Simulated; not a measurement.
# Br8Pb4, r2SCAN: a self-consistent calculation at fixed positions

Program: an electronic-structure code (development build), plane waves with its own PAW datasets. The cell is a slab in vacuum. It was generated, and needn't be a real material.

## Input

Lengths are in Å, energies in eV and positions fractional. Keys for the starting density, mixing and convergence are left out.

```yaml
crystal:
  lattice:
    - [4.737962, 0.0, 0.0]
    - [0.014302, 8.089208, 0.0]
    - [0.0, 0.0, 25.55837606]
  atoms:
    - { symbol: Br, position: [0.21508, 0.840903, 0.33257199] }
    - { symbol: Br, position: [0.739411, 0.16252, 0.66742801] }
    - { symbol: Br, position: [0.247206, 0.372677, 0.4512217] }
    - { symbol: Br, position: [0.708462, 0.623229, 0.51913855] }
    - { symbol: Br, position: [0.196208, 0.482167, 0.61706904] }
    - { symbol: Br, position: [0.672807, 0.488091, 0.37728472] }
    - { symbol: Br, position: [0.289922, 0.987403, 0.55473078] }
    - { symbol: Br, position: [0.711279, 0.044859, 0.42267685] }
    - { symbol: Pb, position: [0.228315, 0.240669, 0.36301379] }
    - { symbol: Pb, position: [0.746768, 0.764831, 0.65091151] }
    - { symbol: Pb, position: [0.310433, 0.751965, 0.46136574] }
    - { symbol: Pb, position: [0.788969, 0.256437, 0.52997016] }
kpoints:
  mp_grid: { grid: [4, 3, 1], shift: [0.0, 0.5, 0.0] }
magnetization:
  spin_polarized: false
scf:
  occupations: { method: fermi_dirac, width: 0.0104 }
  lower_state_search: "off"
hamiltonian:
  pseudopotentials: { kind: paw }
  xc: r2scan
efield:
  axis: 3
  dipole_correction: true
basis:
  ecutwfc: 500
```

## Result

- Free energy: -70033.7656 eV per cell, -5836.1471 eV per atom (its zero depends on the PAW datasets)
- Energy extrapolated to zero smearing: -70033.7646 eV per cell
- Valence electrons: 112
- k-points at the start of the run: 7
- Spin: not polarised

Electrons near each atom are the smooth valence density's integral over a sphere (radii in Å: Br 1.40, Pb 1.40). The spheres may overlap, only waves up to 11 Å⁻¹ are summed, and the values aren't ionic charges.

| Atom | Electrons |
|---|---|
| Br 1 | 5.99 |
| Br 2 | 5.98 |
| Br 3 | 6.23 |
| Br 4 | 6.16 |
| Br 5 | 5.99 |
| Br 6 | 6.09 |
| Br 7 | 6.05 |
| Br 8 | 6.05 |
| Pb 9 | 11.85 |
| Pb 10 | 11.63 |
| Pb 11 | 11.80 |
| Pb 12 | 11.70 |

Long-wave Fourier components of the smooth valence density, as the integral over the cell of the density times exp(-iG·r), in electrons:

| h k l | d, Å | Re | Im |
|---|---|---|---|
| 0 0 1 | 25.558 | -87.1 | -2.40 |
| 0 0 2 | 12.779 | 32.8 | 5.46 |
| 0 0 3 | 8.520 | 9.89 | -7.78 |
| 0 1 0 | 8.089 | -0.67 | -2.72 |
| 0 1 1 | 7.712 | -4.69 | 3.29 |
| 0 1 -1 | 7.712 | 9.25 | 2.49 |
| 0 1 2 | 6.835 | 4.35 | -2.95 |
| 0 1 -2 | 6.835 | -13.4 | -2.04 |
| 0 0 4 | 6.390 | -16.6 | 6.85 |
| 0 1 3 | 5.866 | 0.98 | 0.57 |
| 0 1 -3 | 5.866 | 5.84 | -0.13 |
| 0 0 5 | 5.112 | -2.87 | -1.97 |
| 0 1 4 | 5.014 | -10.0 | 2.84 |
| 0 1 -4 | 5.014 | 11.4 | 4.10 |

This state isn't known to be the ground state.
